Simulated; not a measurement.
# Am2O4, PBE: a self-consistent calculation at fixed positions

Program: an electronic-structure code (development build), plane waves with its own PAW datasets. The cell is a known structure type with other elements put in, at an estimated volume. It was generated, and needn't be a real material.

## Input

Lengths are in Å, energies in eV and positions fractional. Keys for the starting density, mixing and convergence are left out.

```yaml
crystal:
  lattice:
    - [2.71963454, 2.71963454, 0.0]
    - [-2.71963454, 2.71963454, 0.0]
    - [0.0, 0.0, 5.43926908]
  atoms:
    - { symbol: Am, position: [0.0, 0.0, 0.0], spin: 5.0 }
    - { symbol: Am, position: [0.5, 0.5, 0.5], spin: 5.0 }
    - { symbol: O, position: [0.5, 0.0, 0.25] }
    - { symbol: O, position: [0.0, 0.5, 0.75] }
    - { symbol: O, position: [0.5, 0.0, 0.75] }
    - { symbol: O, position: [0.0, 0.5, 0.25] }
kpoints:
  mp_grid: { grid: [5, 5, 4], shift: [0.5, 0.5, 0.0] }
magnetization:
  spin_polarized: true
scf:
  occupations: { method: fermi_dirac }
hamiltonian:
  pseudopotentials: { kind: paw }
  xc: pbe
basis:
  ecutwfc: 420
```

## Result

- Free energy: -33507.2014 eV per cell, -5584.5336 eV per atom (its zero depends on the PAW datasets)
- Energy extrapolated to zero smearing: -33507.1108 eV per cell
- Valence electrons: 58
- k-points at the start of the run: 18
- Spin: collinear
- Total spin moment of the cell: about 10.0 μB

Electrons near each atom are the smooth valence density's integral over a sphere (radii in Å: Am 1.40, O 0.95). The spheres may overlap, only waves up to 11 Å⁻¹ are summed, and the values aren't ionic charges. The spin moments are the program's own, from other spheres that don't overlap.

| Atom | Electrons | Spin moment, μB |
|---|---|---|
| Am 1 | 14.36 | 4.85 |
| Am 2 | 14.36 | 4.85 |
| O 3 | 5.67 | -0.17 |
| O 4 | 5.67 | -0.17 |
| O 5 | 5.67 | -0.17 |
| O 6 | 5.67 | -0.17 |

Long-wave Fourier components of the smooth valence density, as the integral over the cell of the density times exp(-iG·r), in electrons:

| h k l | d, Å | Re | Im |
|---|---|---|---|
| 0 1 1 | 3.140 | 18.0 | 0.00 |
| 0 1 -1 | 3.140 | 18.0 | 0.00 |
| 1 0 1 | 3.140 | 18.0 | 0.00 |
| 1 0 -1 | 3.140 | 18.0 | 0.00 |
| 0 0 2 | 2.720 | -1.68 | 0.00 |
| 1 1 0 | 2.720 | -1.68 | 0.00 |
| 1 -1 0 | 2.720 | -1.68 | 0.00 |
| 0 2 0 | 1.923 | 19.8 | 0.00 |
| 1 1 2 | 1.923 | 19.8 | 0.00 |
| 1 1 -2 | 1.923 | 19.8 | 0.00 |
| 1 -1 2 | 1.923 | 19.8 | 0.00 |
| 1 -1 -2 | 1.923 | 19.8 | 0.00 |
| 2 0 0 | 1.923 | 19.8 | 0.00 |
| 0 1 3 | 1.640 | 5.50 | 0.00 |

This state isn't known to be the ground state. An open f shell has many self-consistent states, and a run often ends in a higher one.
